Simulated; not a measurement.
# As4Pa2, r2SCAN: a self-consistent calculation at fixed positions

Program: an electronic-structure code (development build), plane waves with its own PAW datasets. The cell matches entry 8000223 of the Crystallography Open Database, at 1.006 times its volume per atom.

## Input

Lengths are in Å, energies in eV and positions fractional. Keys for the starting density, mixing and convergence are left out.

```yaml
crystal:
  lattice:
    - [3.975342, 0.0, 0.0]
    - [0.0, 3.975342, 0.0]
    - [0.0, 0.0, 8.142037]
  atoms:
    - { symbol: As, position: [0.0, 0.5, 0.33] }
    - { symbol: As, position: [0.5, 0.0, 0.67] }
    - { symbol: As, position: [0.0, 0.0, 0.0] }
    - { symbol: As, position: [0.5, 0.5, 0.0] }
    - { symbol: Pa, position: [0.0, 0.5, 0.735] }
    - { symbol: Pa, position: [0.5, 0.0, 0.265] }
kpoints:
  mp_grid: { grid: [5, 5, 3], shift: [0.5, 0.5, 0.0] }
magnetization:
  spin_polarized: false
scf:
  occupations: { method: fermi_dirac }
  lower_state_search: "off"
hamiltonian:
  pseudopotentials: { kind: paw }
  xc: r2scan
basis:
  ecutwfc: 500
```

## Result

- Free energy: -46779.3827 eV per cell, -7796.5638 eV per atom (its zero depends on the PAW datasets)
- Energy extrapolated to zero smearing: -46779.3318 eV per cell
- Valence electrons: 86
- k-points at the start of the run: 12
- Spin: not polarised

Electrons near each atom are the smooth valence density's integral over a sphere (radii in Å: As 1.40, Pa 1.40). The spheres may overlap, only waves up to 11 Å⁻¹ are summed, and the values aren't ionic charges.

| Atom | Electrons |
|---|---|
| As 1 | 14.32 |
| As 2 | 14.32 |
| As 3 | 14.23 |
| As 4 | 14.23 |
| Pa 5 | 9.71 |
| Pa 6 | 9.71 |

Long-wave Fourier components of the smooth valence density, as its integral over the cell times exp(-iG·r), in electrons:

| h k l | d, Å | Re | Im |
|---|---|---|---|
| 0 0 1 | 8.142 | 12.5 | 0.00 |
| 0 0 2 | 4.071 | -3.25 | 0.00 |
| 0 1 1 | 3.572 | 0.00 | 7.52 |
| 0 1 -1 | 3.572 | 0.00 | -7.52 |
| 1 0 1 | 3.572 | 0.00 | -7.52 |
| 1 0 -1 | 3.572 | 0.00 | 7.52 |
| 0 1 2 | 2.844 | 0.00 | -15.1 |
| 0 1 -2 | 2.844 | 0.00 | 15.1 |
| 1 0 2 | 2.844 | 0.00 | 15.1 |
| 1 0 -2 | 2.844 | 0.00 | -15.1 |
| 1 1 0 | 2.811 | -8.09 | 0.00 |
| 1 -1 0 | 2.811 | -8.09 | 0.00 |
| 0 0 3 | 2.714 | 39.5 | 0.00 |
| 1 1 1 | 2.657 | 28.0 | 0.00 |

This state isn't known to be the ground state.
